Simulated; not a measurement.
# S4Li2Nd2, PBE: a self-consistent calculation at fixed positions

Program: an electronic-structure code (development build), plane waves with its own PAW datasets. The cell is a known structure type with other elements put in, at an estimated volume. It was generated, and needn't be a real material.

## Input

Lengths are in Å, energies in eV and positions fractional. Keys for the starting density, mixing and convergence are left out.

```yaml
crystal:
  lattice:
    - [7.24791159, 0.0, 0.0]
    - [-1.81197839, 3.13844243, 0.0]
    - [0.0, 0.0, 6.58054102]
  atoms:
    - { symbol: S, position: [0.16665, 0.6667, 0.235] }
    - { symbol: S, position: [0.66665, 0.6667, 0.235] }
    - { symbol: S, position: [0.33335, 0.3333, 0.765] }
    - { symbol: S, position: [0.83335, 0.3333, 0.765] }
    - { symbol: Li, position: [0.0, 0.0, 0.5] }
    - { symbol: Li, position: [0.5, 0.0, 0.5] }
    - { symbol: Nd, position: [0.0, 0.0, 0.0], spin: 3.0 }
    - { symbol: Nd, position: [0.5, 0.0, 0.0], spin: 3.0 }
kpoints:
  mp_grid: { grid: [3, 6, 3], shift: [0.5, 0.0, 0.5] }
magnetization:
  spin_polarized: true
scf:
  occupations: { method: cold, width: 0.1298 }
hamiltonian:
  pseudopotentials: { kind: paw }
  xc: pbe
basis:
  ecutwfc: 420
```

## Result

- Free energy: -18691.0153 eV per cell, -2336.3769 eV per atom (its zero depends on the PAW datasets)
- Energy extrapolated to zero smearing: -18691.0153 eV per cell
- Valence electrons: 58
- k-points at the start of the run: 28 (the crystal's symmetry wasn't imposed)
- Spin: collinear
- Total spin moment of the cell: about 6.0 μB

Electrons near each atom are the smooth valence density's integral over a sphere (radii in Å: S 1.32, Li 1.40, Nd 1.40). The spheres may overlap, only waves up to 11 Å⁻¹ are summed, and the values aren't ionic charges. The spin moments are the program's own, from other spheres that don't overlap.

| Atom | Electrons | Spin moment, μB |
|---|---|---|
| S 1 | 5.54 | -0.05 |
| S 2 | 5.54 | -0.05 |
| S 3 | 5.54 | -0.05 |
| S 4 | 5.54 | -0.05 |
| Li 5 | 2.56 | 0.00 |
| Li 6 | 2.56 | 0.00 |
| Nd 7 | 11.89 | 2.90 |
| Nd 8 | 11.89 | 2.90 |

Long-wave Fourier components of the smooth valence density, as its integral over the cell times exp(-iG·r), in electrons:

| h k l | d, Å | Re | Im |
|---|---|---|---|
| 0 0 1 | 6.580 | 20.1 | 0.00 |
| 0 0 2 | 3.290 | 6.20 | 0.00 |
| 0 1 0 | 3.138 | 11.8 | 0.00 |
| 2 -1 0 | 3.138 | 11.8 | 0.00 |
| 2 0 0 | 3.138 | 11.8 | 0.00 |
| 0 1 1 | 2.833 | 16.5 | 0.00 |
| 0 1 -1 | 2.833 | -0.14 | 0.00 |
| 2 -1 1 | 2.833 | 16.5 | 0.00 |
| 2 -1 -1 | 2.833 | -0.14 | 0.00 |
| 2 0 1 | 2.833 | -0.14 | 0.00 |
| 2 0 -1 | 2.833 | 16.5 | 0.00 |
| 0 1 2 | 2.271 | 15.5 | 0.00 |
| 0 1 -2 | 2.271 | 13.1 | 0.00 |
| 2 -1 2 | 2.271 | 15.5 | 0.00 |

This state isn't known to be the ground state. An open f shell has many self-consistent states, and a run often ends in a higher one.
